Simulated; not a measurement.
# H2BaGa2, PBE: a self-consistent calculation at fixed positions

Program: an electronic-structure code (development build), plane waves with its own PAW datasets. The cell is strained, with displaced atoms. It was generated, and needn't be a real material.

## Input

Lengths are in Å, energies in eV and positions fractional. Keys for the starting density, mixing and convergence are left out.

```yaml
crystal:
  lattice:
    - [2.164207, 3.772198, 0.007625]
    - [-2.203525, 3.794898, -0.006814]
    - [0.01562, 0.000507, 4.785848]
  atoms:
    - { symbol: H, position: [0.333396, 0.31629, 0.144263] }
    - { symbol: H, position: [0.662365, 0.660711, 0.875501] }
    - { symbol: Ba, position: [0.99174, 0.015714, 0.021002] }
    - { symbol: Ga, position: [0.319217, 0.372633, 0.422563] }
    - { symbol: Ga, position: [0.662078, 0.687519, 0.540068] }
kpoints:
  mp_grid: { grid: [5, 5, 4], shift: [0.0, 0.0, 0.0] }
magnetization:
  spin_polarized: false
scf:
  occupations: { method: fermi_dirac }
  lower_state_search: "off"
hamiltonian:
  pseudopotentials: { kind: paw }
  xc: pbe
basis:
  ecutwfc: 420
```

## Result

- Free energy: -13548.4946 eV per cell, -2709.6989 eV per atom (its zero depends on the PAW datasets)
- Energy extrapolated to zero smearing: -13548.4894 eV per cell
- Valence electrons: 38
- k-points at the start of the run: 51
- Spin: not polarised

Electrons near each atom are the smooth valence density's integral over a sphere (radii in Å: H 0.66, Ba 1.40, Ga 1.40). The spheres may overlap, only waves up to 11 Å⁻¹ are summed, and the values aren't ionic charges.

| Atom | Electrons |
|---|---|
| H 1 | 0.84 |
| H 2 | 0.70 |
| Ba 3 | 7.47 |
| Ga 4 | 12.63 |
| Ga 5 | 12.34 |

Long-wave Fourier components of the smooth valence density, as its integral over the cell times exp(-iG·r), in electrons:

| h k l | d, Å | Re | Im |
|---|---|---|---|
| 0 0 1 | 4.786 | -13.2 | -3.33 |
| 0 1 0 | 3.800 | -6.89 | 1.56 |
| 1 1 0 | 3.783 | -5.57 | 0.96 |
| 1 0 0 | 3.766 | -5.60 | -0.33 |
| 0 1 -1 | 2.984 | 17.9 | -4.30 |
| 1 1 1 | 2.968 | 17.5 | -0.77 |
| 0 1 1 | 2.968 | 5.68 | -1.03 |
| 1 0 1 | 2.968 | 4.15 | 0.20 |
| 1 1 -1 | 2.968 | 4.16 | -0.48 |
| 1 0 -1 | 2.951 | 17.3 | -0.17 |
| 0 0 2 | 2.393 | 13.2 | 2.24 |
| 1 2 0 | 2.194 | 16.5 | -4.66 |
| 1 -1 0 | 2.184 | 16.7 | 3.74 |
| 2 1 0 | 2.174 | 17.1 | -0.94 |

This state isn't known to be the ground state.
